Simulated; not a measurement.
# Li4In4S8Se, PBE: a self-consistent calculation at fixed positions

Program: an electronic-structure code (development build), plane waves with its own PAW datasets. The cell is a crystal's, with a point defect. It was generated, and needn't be a real material.

## Input

Lengths are in Å, energies in eV and positions fractional. Keys for the starting density, mixing and convergence are left out.

```yaml
crystal:
  lattice:
    - [6.451346, -0.029207, 0.006667]
    - [-0.03107, 6.787423, 0.02956]
    - [0.00829, 0.034552, 8.107135]
  atoms:
    - { symbol: Li, position: [0.563312, 0.089316, 0.386442] }
    - { symbol: Li, position: [0.571099, 0.591198, 0.093127] }
    - { symbol: Li, position: [0.086269, 0.927091, 0.608657] }
    - { symbol: Li, position: [0.085081, 0.404886, 0.898577] }
    - { symbol: In, position: [0.054816, 0.399997, 0.389203] }
    - { symbol: In, position: [0.074918, 0.922494, 0.126671] }
    - { symbol: In, position: [0.559702, 0.581289, 0.623942] }
    - { symbol: In, position: [0.540708, 0.069089, 0.89703] }
    - { symbol: S, position: [0.204159, 0.59709, 0.137497] }
    - { symbol: S, position: [0.19768, 0.084702, 0.386627] }
    - { symbol: S, position: [0.701992, 0.423904, 0.872027] }
    - { symbol: S, position: [0.668865, 0.935631, 0.622532] }
    - { symbol: S, position: [0.672922, 0.431294, 0.375921] }
    - { symbol: S, position: [0.679082, 0.923338, 0.119847] }
    - { symbol: S, position: [0.170891, 0.573137, 0.627067] }
    - { symbol: S, position: [0.19301, 0.078715, 0.868556] }
    - { symbol: Se, position: [0.3351, 0.736555, 0.892785] }
kpoints:
  mp_grid: { grid: [3, 3, 3], shift: [0.5, 0.0, 0.5] }
magnetization:
  spin_polarized: false
scf:
  occupations: { method: gaussian, width: 0.0444 }
  lower_state_search: "off"
hamiltonian:
  pseudopotentials: { kind: paw }
  xc: pbe
basis:
  ecutwfc: 420
```

## Result

- Free energy: -35904.4160 eV per cell, -2112.0245 eV per atom (its zero depends on the PAW datasets)
- Energy extrapolated to zero smearing: -35904.4153 eV per cell
- Valence electrons: 128
- k-points at the start of the run: 14
- Spin: not polarised

Electrons near each atom are the smooth valence density's integral over a sphere (radii in Å: Li 1.40, In 1.40, S 1.32, Se 1.40). The spheres may overlap, only waves up to 11 Å⁻¹ are summed, and the values aren't ionic charges.

| Atom | Electrons |
|---|---|
| Li 1 | 2.99 |
| Li 2 | 3.12 |
| Li 3 | 2.93 |
| Li 4 | 2.89 |
| In 5 | 11.66 |
| In 6 | 11.57 |
| In 7 | 11.60 |
| In 8 | 11.84 |
| S 9 | 5.48 |
| S 10 | 5.47 |
| S 11 | 5.36 |
| S 12 | 5.35 |
| S 13 | 5.41 |
| S 14 | 5.48 |
| S 15 | 5.42 |
| S 16 | 5.57 |
| Se 17 | 15.30 |

Long-wave Fourier components of the smooth valence density, as its integral over the cell times exp(-iG·r), in electrons:

| h k l | d, Å | Re | Im |
|---|---|---|---|
| 0 0 1 | 8.107 | 11.4 | 9.24 |
| 0 1 0 | 6.787 | 0.33 | 13.8 |
| 1 0 0 | 6.451 | -9.78 | -15.3 |
| 0 1 1 | 5.226 | 10.8 | 10.5 |
| 0 1 -1 | 5.182 | 28.7 | 14.9 |
| 1 0 1 | 5.053 | -7.90 | -33.2 |
| 1 0 -1 | 5.043 | -7.48 | 14.1 |
| 1 -1 0 | 4.697 | -11.7 | 7.15 |
| 1 1 0 | 4.655 | 10.2 | -10.8 |
| 1 -1 -1 | 4.072 | -7.90 | 2.55 |
| 1 -1 1 | 4.056 | -17.3 | -10.2 |
| 0 0 2 | 4.053 | 9.03 | 12.2 |
| 1 1 1 | 4.050 | 15.9 | 9.52 |
| 1 1 -1 | 4.024 | 7.29 | -0.81 |

This state isn't known to be the ground state.
